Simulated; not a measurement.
# KInS2O8, r2SCAN with spin-orbit coupling: a self-consistent calculation at fixed positions

Program: an electronic-structure code (development build), plane waves with its own PAW datasets. The cell is a known structure type with other elements put in, at an estimated volume. It was generated, and needn't be a real material.

## Input

Lengths are in Å, energies in eV and positions fractional. Keys for the starting density, mixing and convergence are left out.

```yaml
crystal:
  lattice:
    - [4.855709, 0.0, 0.0]
    - [-2.427855, 4.205172, 0.0]
    - [0.0, 0.0, 8.213227]
  atoms:
    - { symbol: K, position: [0.0, 0.0, 0.0] }
    - { symbol: In, position: [0.0, 0.0, 0.5] }
    - { symbol: S, position: [0.3333, 0.6667, 0.222] }
    - { symbol: S, position: [0.6667, 0.3333, 0.778] }
    - { symbol: O, position: [0.3333, 0.6667, 0.016] }
    - { symbol: O, position: [0.6667, 0.3333, 0.984] }
    - { symbol: O, position: [0.328, 0.344, 0.317] }
    - { symbol: O, position: [0.656, 0.984, 0.317] }
    - { symbol: O, position: [0.016, 0.672, 0.317] }
    - { symbol: O, position: [0.344, 0.328, 0.683] }
    - { symbol: O, position: [0.984, 0.656, 0.683] }
    - { symbol: O, position: [0.672, 0.016, 0.683] }
kpoints:
  mp_grid: { grid: [4, 4, 3], shift: [0.0, 0.0, 0.5] }
magnetization:
  noncollinear: true
  spin_orbit: true
scf:
  occupations: { method: cold, width: 0.1137 }
hamiltonian:
  pseudopotentials: { kind: paw_fr }
  xc: r2scan
basis:
  ecutwfc: 500
```

## Result

- Free energy: -13494.5944 eV per cell, -1124.5495 eV per atom (its zero depends on the PAW datasets)
- Energy extrapolated to zero smearing: -13494.5944 eV per cell
- Valence electrons: 82
- k-points at the start of the run: 17
- Spin: spinor wavefunctions, with every site's spin moment under 0.01 μB

Electrons near each atom are the smooth valence density's integral over a sphere (radii in Å: K 1.40, In 1.40, S 1.32, O 0.95). The spheres may overlap, only waves up to 11 Å⁻¹ are summed, and the values aren't ionic charges.

| Atom | Electrons |
|---|---|
| K 1 | 7.86 |
| In 2 | 11.27 |
| S 3 | 6.49 |
| S 4 | 6.49 |
| O 5 | 5.57 |
| O 6 | 5.57 |
| O 7 | 5.62 |
| O 8 | 5.62 |
| O 9 | 5.62 |
| O 10 | 5.62 |
| O 11 | 5.62 |
| O 12 | 5.62 |

Long-wave Fourier components of the smooth valence density, as the integral over the cell of the density times exp(-iG·r), in electrons:

| h k l | d, Å | Re | Im |
|---|---|---|---|
| 0 0 1 | 8.213 | -4.49 | 0.00 |
| 0 1 0 | 4.205 | 6.73 | 0.00 |
| 1 0 0 | 4.205 | 6.73 | 0.00 |
| 1 -1 0 | 4.205 | 6.73 | 0.00 |
| 0 0 2 | 4.107 | -1.49 | 0.00 |
| 0 1 1 | 3.743 | -0.64 | 0.00 |
| 0 1 -1 | 3.743 | -15.3 | 0.00 |
| 1 0 1 | 3.743 | -15.3 | 0.00 |
| 1 0 -1 | 3.743 | -0.64 | 0.00 |
| 1 -1 1 | 3.743 | -0.64 | 0.00 |
| 1 -1 -1 | 3.743 | -15.3 | 0.00 |
| 0 1 2 | 2.938 | 11.9 | 0.00 |
| 0 1 -2 | 2.938 | 8.31 | 0.00 |
| 1 0 2 | 2.938 | 8.31 | 0.00 |

This state isn't known to be the ground state.
